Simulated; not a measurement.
# Fe2Si2O6, HSE06: a self-consistent calculation at fixed positions

Program: an electronic-structure code (development build), plane waves with its own PAW datasets. The cell is strained, with displaced atoms. It was generated, and needn't be a real material.

## Input

Lengths are in Å, energies in eV and positions fractional. Keys for the starting density, mixing and convergence are left out.

```yaml
crystal:
  lattice:
    - [-0.00969, 5.624849, 0.011056]
    - [5.131767, -2.821342, -0.019115]
    - [0.006725, -0.005035, -2.526043]
  atoms:
    - { symbol: Fe, position: [0.491132, 0.496951, 0.984125] }
    - { symbol: Fe, position: [0.99633, 0.505179, 0.009721] }
    - { symbol: Si, position: [0.998714, 0.991634, 0.010776] }
    - { symbol: Si, position: [0.49981, 0.01618, 0.473038] }
    - { symbol: O, position: [0.701681, 0.998111, 0.993382] }
    - { symbol: O, position: [0.300936, 0.996023, 0.977052] }
    - { symbol: O, position: [0.341164, 0.681136, 0.431095] }
    - { symbol: O, position: [0.666436, 0.327282, 0.515875] }
    - { symbol: O, position: [0.112891, 0.220511, 0.533762] }
    - { symbol: O, position: [0.889502, 0.785091, 0.532437] }
kpoints:
  mp_grid: { grid: [3, 2, 5], shift: [0, 0, 0] }
magnetization:
  spin_polarized: false
scf:
  occupations: { method: fermi_dirac }
hamiltonian:
  pseudopotentials: { kind: paw }
  xc: hse06
basis:
  ecutwfc: 420
```

## Result

The hybrid ran on the mesh above. Its free energy and density were then corrected to a 4×4×7 mesh, by adding the change that a PBE run showed between the two meshes.

- Free energy: -13631.9065 eV per cell, -1363.1906 eV per atom (its zero depends on the PAW datasets)
- Valence electrons: 76
- k-points at the start of the run: 16
- Spin: not polarised

Electrons near each atom are the smooth valence density's integral over a sphere (radii in Å: Fe 1.40, Si 1.40, O 0.95). The spheres may overlap, only waves up to 11 Å⁻¹ are summed, and the values aren't ionic charges.

| Atom | Electrons |
|---|---|
| Fe 1 | 15.71 |
| Fe 2 | 15.74 |
| Si 3 | 8.57 |
| Si 4 | 8.64 |
| O 5 | 6.17 |
| O 6 | 6.25 |
| O 7 | 5.91 |
| O 8 | 5.99 |
| O 9 | 6.03 |
| O 10 | 6.11 |

Long-wave Fourier components of the smooth valence density, as the integral over the cell of the density times exp(-iG·r), in electrons:

| h k l | d, Å | Re | Im |
|---|---|---|---|
| 0 1 0 | 5.127 | -14.8 | 0.35 |
| 1 -1 0 | 4.939 | -0.63 | -0.37 |
| 1 0 0 | 4.924 | -0.69 | -0.33 |
| 1 -2 0 | 2.925 | 2.04 | 0.83 |
| 1 1 0 | 2.917 | 1.92 | 0.76 |
| 2 -1 0 | 2.812 | -10.0 | -1.77 |
| 0 2 0 | 2.563 | 17.6 | 0.48 |
| 0 0 1 | 2.526 | 12.8 | 1.43 |
| 2 -2 0 | 2.469 | 13.4 | 2.29 |
| 2 0 0 | 2.462 | 12.5 | 1.86 |
| 0 1 1 | 2.271 | -8.14 | 1.55 |
| 0 1 -1 | 2.261 | -11.6 | -0.50 |
| 1 -1 -1 | 2.254 | -5.51 | -2.99 |
| 1 0 -1 | 2.248 | -2.42 | -0.73 |

This state isn't known to be the ground state. Spin polarisation was switched off, and a magnetic state may lie much lower.
